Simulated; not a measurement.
# Hg2Ag4I4S2, PBE: a self-consistent calculation at fixed positions

Program: an electronic-structure code (development build), plane waves with its own PAW datasets. The cell is disordered. It was generated, and needn't be a real material.

## Input

Lengths are in Å, energies in eV and positions fractional. Keys for the starting density, mixing and convergence are left out.

```yaml
crystal:
  lattice:
    - [6.313824, -0.871334, -0.785456]
    - [2.044634, 6.915922, 0.173733]
    - [0.532506, -0.75231, 8.885512]
  atoms:
    - { symbol: Hg, position: [0.757725, 0.173329, 0.271805] }
    - { symbol: Hg, position: [0.310545, 0.705054, 0.748998] }
    - { symbol: Ag, position: [0.963764, 0.777844, 0.461876] }
    - { symbol: Ag, position: [0.293173, 0.302923, 0.913254] }
    - { symbol: Ag, position: [0.074583, 0.209162, 0.569612] }
    - { symbol: Ag, position: [0.831049, 0.574589, 0.772796] }
    - { symbol: I, position: [0.434281, 0.601437, 0.232396] }
    - { symbol: I, position: [0.938187, 0.53202, 0.14165] }
    - { symbol: I, position: [0.596278, 0.902263, 0.005075] }
    - { symbol: I, position: [0.094464, 0.930815, 0.045667] }
    - { symbol: S, position: [0.280676, 0.216871, 0.259289] }
    - { symbol: S, position: [0.629278, 0.00438, 0.669989] }
kpoints:
  mp_grid: { grid: [3, 3, 2], shift: [0.0, 0.0, 0.5] }
magnetization:
  spin_polarized: false
scf:
  occupations: { method: fermi_dirac }
  lower_state_search: "off"
hamiltonian:
  pseudopotentials: { kind: paw }
  xc: pbe
basis:
  ecutwfc: 420
```

## Result

- Free energy: -89837.5270 eV per cell, -7486.4606 eV per atom (its zero depends on the PAW datasets)
- Energy extrapolated to zero smearing: -89837.4011 eV per cell
- Valence electrons: 196
- k-points at the start of the run: 9
- Spin: not polarised

Electrons near each atom are the smooth valence density's integral over a sphere (radii in Å: Hg 1.40, Ag 1.40, I 1.40, S 1.32). The spheres may overlap, only waves up to 11 Å⁻¹ are summed, and the values aren't ionic charges.

| Atom | Electrons |
|---|---|
| Hg 1 | 18.41 |
| Hg 2 | 18.42 |
| Ag 3 | 17.72 |
| Ag 4 | 17.73 |
| Ag 5 | 17.72 |
| Ag 6 | 17.74 |
| I 7 | 14.98 |
| I 8 | 14.98 |
| I 9 | 14.96 |
| I 10 | 14.99 |
| S 11 | 4.93 |
| S 12 | 4.89 |

Long-wave Fourier components of the smooth valence density, as the integral over the cell of the density times exp(-iG·r), in electrons:

| h k l | d, Å | Re | Im |
|---|---|---|---|
| 0 0 1 | 8.916 | 21.2 | -3.03 |
| 0 1 0 | 7.133 | -5.02 | 15.1 |
| 1 0 0 | 6.347 | 25.7 | -5.64 |
| 0 1 -1 | 5.661 | 9.28 | 13.0 |
| 0 1 1 | 5.483 | -14.8 | -2.24 |
| 1 0 -1 | 5.288 | -42.9 | -7.67 |
| 1 1 0 | 5.122 | -7.06 | 1.25 |
| 1 0 1 | 5.061 | -3.76 | -9.74 |
| 1 1 -1 | 4.563 | -31.1 | 22.1 |
| 0 0 2 | 4.458 | -13.0 | -9.14 |
| 1 -1 0 | 4.435 | 3.74 | 7.18 |
| 1 1 1 | 4.329 | -2.68 | -24.4 |
| 1 -1 -1 | 3.990 | -6.31 | -7.44 |
| 1 -1 1 | 3.952 | 0.44 | 3.17 |

This state isn't known to be the ground state.
